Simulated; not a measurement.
# ZnCe, a composed functional: a self-consistent calculation at fixed positions

Program: an electronic-structure code (development build), plane waves with its own PAW datasets. The cell is a known structure type with other elements put in, then strained and with its atoms displaced. It was generated, and needn't be a real material.

## Input

Lengths are in Å, energies in eV and positions fractional. Keys for the starting density, mixing and convergence are left out.

```yaml
crystal:
  lattice:
    - [3.595285, -0.001079, -0.00391]
    - [-0.001079, 3.586301, 0.001115]
    - [-0.00391, 0.001115, 3.592201]
  atoms:
    - { symbol: Zn, position: [0.502163, 0.520971, 0.51358] }
    - { symbol: Ce, position: [0.002875, 0.993662, 0.016397] }
kpoints:
  mp_grid: { grid: [5, 5, 5], shift: [0.0, 0.5, 0.0] }
magnetization:
  spin_polarized: false
scf:
  occupations: { method: fermi_dirac }
  lower_state_search: "off"
hamiltonian:
  pseudopotentials: { kind: paw }
  xc:
    exchange: { pbe: { weight: 1.0, kappa: 0.588, mu: 0.1321 } }
    correlation: pbe
basis:
  ecutwfc: 420
```

## Result

- Free energy: -9758.8432 eV per cell, -4879.4216 eV per atom (its zero depends on the PAW datasets)
- Energy extrapolated to zero smearing: -9758.7434 eV per cell
- Valence electrons: 24
- k-points at the start of the run: 63
- Spin: not polarised

Electrons near each atom are the smooth valence density's integral over a sphere (radii in Å: Zn 1.40, Ce 1.40). The spheres may overlap, only waves up to 11 Å⁻¹ are summed, and the values aren't ionic charges.

| Atom | Electrons |
|---|---|
| Zn 1 | 11.26 |
| Ce 2 | 9.42 |

Long-wave Fourier components of the smooth valence density, as its integral over the cell times exp(-iG·r), in electrons:

| h k l | d, Å | Re | Im |
|---|---|---|---|
| 1 0 0 | 3.595 | -3.33 | 0.02 |
| 0 0 1 | 3.592 | -3.33 | 0.18 |
| 0 1 0 | 3.586 | -3.27 | 1.47 |
| 1 0 -1 | 2.544 | 10.8 | 0.82 |
| 1 -1 0 | 2.540 | 10.7 | 0.71 |
| 0 1 1 | 2.539 | 10.6 | -1.84 |
| 1 0 1 | 2.538 | 10.7 | -1.14 |
| 1 1 0 | 2.538 | 10.7 | -1.03 |
| 0 1 -1 | 2.537 | 10.7 | 0.10 |
| 1 -1 -1 | 2.076 | -4.53 | -1.23 |
| 1 1 -1 | 2.074 | -4.66 | 0.62 |
| 1 1 1 | 2.072 | -4.49 | 1.34 |
| 1 -1 1 | 2.072 | -4.68 | -0.51 |
| 2 0 0 | 1.798 | 6.61 | -0.19 |

This state isn't known to be the ground state.
